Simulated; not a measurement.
# Ba3V2O8, PBE: a self-consistent calculation at fixed positions

Program: an electronic-structure code (development build), plane waves with its own PAW datasets. The cell matches entry 4305862 of the Crystallography Open Database, at 1.030 times its volume per atom.

## Input

Lengths are in Å, energies in eV and positions fractional. Keys for the starting density, mixing and convergence are left out.

```yaml
crystal:
  lattice:
    - [2.924509, 5.065381, 0.0]
    - [-2.924509, 5.065381, 0.0]
    - [0.0, -3.376921, 7.178598]
  atoms:
    - { symbol: Ba, position: [0.0, 0.0, 0.0] }
    - { symbol: Ba, position: [0.2053, 0.2053, 0.6159] }
    - { symbol: Ba, position: [0.7947, 0.7947, 0.3841] }
    - { symbol: V, position: [0.4076, 0.4076, 0.2228] }
    - { symbol: V, position: [0.5924, 0.5924, 0.7772] }
    - { symbol: O, position: [0.328, 0.328, 0.984] }
    - { symbol: O, position: [0.672, 0.672, 0.016] }
    - { symbol: O, position: [0.7264, 0.2398, 0.6926] }
    - { symbol: O, position: [0.7264, 0.7264, 0.6926] }
    - { symbol: O, position: [0.2398, 0.7264, 0.6926] }
    - { symbol: O, position: [0.2736, 0.7602, 0.3074] }
    - { symbol: O, position: [0.7602, 0.2736, 0.3074] }
    - { symbol: O, position: [0.2736, 0.2736, 0.3074] }
kpoints:
  mp_grid: { grid: [4, 4, 3], shift: [0.5, 0.5, 0.5] }
magnetization:
  spin_polarized: false
scf:
  occupations: { method: fermi_dirac }
  lower_state_search: "off"
hamiltonian:
  pseudopotentials: { kind: paw }
  xc: pbe
basis:
  ecutwfc: 420
```

## Result

- Free energy: -28230.7650 eV per cell, -2171.5973 eV per atom (its zero depends on the PAW datasets)
- Energy extrapolated to zero smearing: -28230.7650 eV per cell
- Valence electrons: 104
- k-points at the start of the run: 16
- Spin: not polarised

Electrons near each atom are the smooth valence density's integral over a sphere (radii in Å: Ba 1.40, V 1.40, O 0.95). The spheres may overlap, only waves up to 11 Å⁻¹ are summed, and the values aren't ionic charges.

| Atom | Electrons |
|---|---|
| Ba 1 | 7.33 |
| Ba 2 | 7.36 |
| Ba 3 | 7.36 |
| V 4 | 14.48 |
| V 5 | 14.48 |
| O 6 | 5.67 |
| O 7 | 5.67 |
| O 8 | 5.67 |
| O 9 | 5.67 |
| O 10 | 5.67 |
| O 11 | 5.67 |
| O 12 | 5.67 |
| O 13 | 5.67 |

Long-wave Fourier components of the smooth valence density, as its integral over the cell times exp(-iG·r), in electrons:

| h k l | d, Å | Re | Im |
|---|---|---|---|
| 0 0 1 | 7.179 | -0.71 | 0.00 |
| 1 1 -1 | 4.931 | -15.5 | 0.00 |
| 0 1 0 | 4.931 | -15.5 | 0.00 |
| 1 0 0 | 4.931 | -15.5 | 0.00 |
| 0 1 -1 | 4.584 | 8.85 | 0.00 |
| 1 0 -1 | 4.584 | 8.85 | 0.00 |
| 1 1 0 | 4.584 | 8.85 | 0.00 |
| 0 1 1 | 3.689 | -16.1 | 0.00 |
| 1 0 1 | 3.689 | -16.1 | 0.00 |
| 1 1 -2 | 3.689 | -16.1 | 0.00 |
| 0 0 2 | 3.589 | -24.3 | 0.00 |
| 0 1 -2 | 3.281 | 18.1 | 0.00 |
| 1 0 -2 | 3.281 | 18.1 | 0.00 |
| 1 1 1 | 3.281 | 18.1 | 0.00 |

This state isn't known to be the ground state.
